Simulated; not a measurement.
# CsO2Cu3, PBE +U: a self-consistent calculation at fixed positions

Program: an electronic-structure code (development build), plane waves with its own PAW datasets. The cell matches entry 1534985 of the Crystallography Open Database, at 1.041 times its volume per atom.

## Input

Lengths are in Å, energies in eV and positions fractional. Keys for the starting density, mixing and convergence are left out.

```yaml
crystal:
  lattice:
    - [5.320252, 0.0, 0.0]
    - [-2.660126, 4.60746997, 0.0]
    - [0.0, 0.0, 5.51482122]
  atoms:
    - { symbol: Cs, position: [0.0, 0.0, 0.5] }
    - { symbol: O, position: [0.3333, 0.6667, 0.19] }
    - { symbol: O, position: [0.6667, 0.3333, 0.81] }
    - { symbol: Cu, position: [0.5, 0.5, 0.0] }
    - { symbol: Cu, position: [0.5, 0.0, 0.0] }
    - { symbol: Cu, position: [0.0, 0.5, 0.0] }
kpoints:
  mp_grid: { grid: [4, 4, 3], shift: [0.0, 0.0, 0.5] }
magnetization:
  spin_polarized: true
scf:
  occupations: { method: methfessel_paxton, width: 0.039 }
hamiltonian:
  pseudopotentials: { kind: paw }
  xc: pbe
  hubbard:
    projectors: all-electron-ortho-atomic
    sites: [{ species: Cu, l: d, u: 4.09, j: 0.65 }]
basis:
  ecutwfc: 420
```

## Result

- Free energy: -26679.1653 eV per cell, -4446.5276 eV per atom (its zero depends on the PAW datasets)
- Energy extrapolated to zero smearing: -26679.1653 eV per cell
- Valence electrons: 78
- k-points at the start of the run: 17
- Spin: collinear, with every site's spin moment under 0.01 μB

Electrons near each atom are the smooth valence density's integral over a sphere (radii in Å: Cs 1.40, O 0.95, Cu 1.40). The spheres may overlap, only waves up to 11 Å⁻¹ are summed, and the values aren't ionic charges.

| Atom | Electrons |
|---|---|
| Cs 1 | 6.69 |
| O 2 | 5.64 |
| O 3 | 5.64 |
| Cu 4 | 19.07 |
| Cu 5 | 19.07 |
| Cu 6 | 19.07 |

Long-wave Fourier components of the smooth valence density, as its integral over the cell times exp(-iG·r), in electrons:

| h k l | d, Å | Re | Im |
|---|---|---|---|
| 0 0 1 | 5.515 | 49.9 | 0.00 |
| 1 -1 0 | 4.607 | -16.8 | 0.00 |
| 0 1 0 | 4.607 | -16.7 | 0.00 |
| 1 0 0 | 4.607 | -16.7 | 0.00 |
| 1 -1 1 | 3.536 | -13.4 | 0.00 |
| 1 -1 -1 | 3.536 | -29.1 | 0.00 |
| 0 1 1 | 3.536 | -13.4 | 0.00 |
| 0 1 -1 | 3.536 | -29.1 | 0.00 |
| 1 0 1 | 3.536 | -29.1 | 0.00 |
| 1 0 -1 | 3.536 | -13.4 | 0.00 |
| 0 0 2 | 2.757 | 38.3 | 0.00 |
| 1 -2 0 | 2.660 | -3.38 | 0.00 |
| 2 -1 0 | 2.660 | -3.38 | 0.00 |
| 1 1 0 | 2.660 | -3.38 | 0.00 |

This state isn't known to be the ground state.
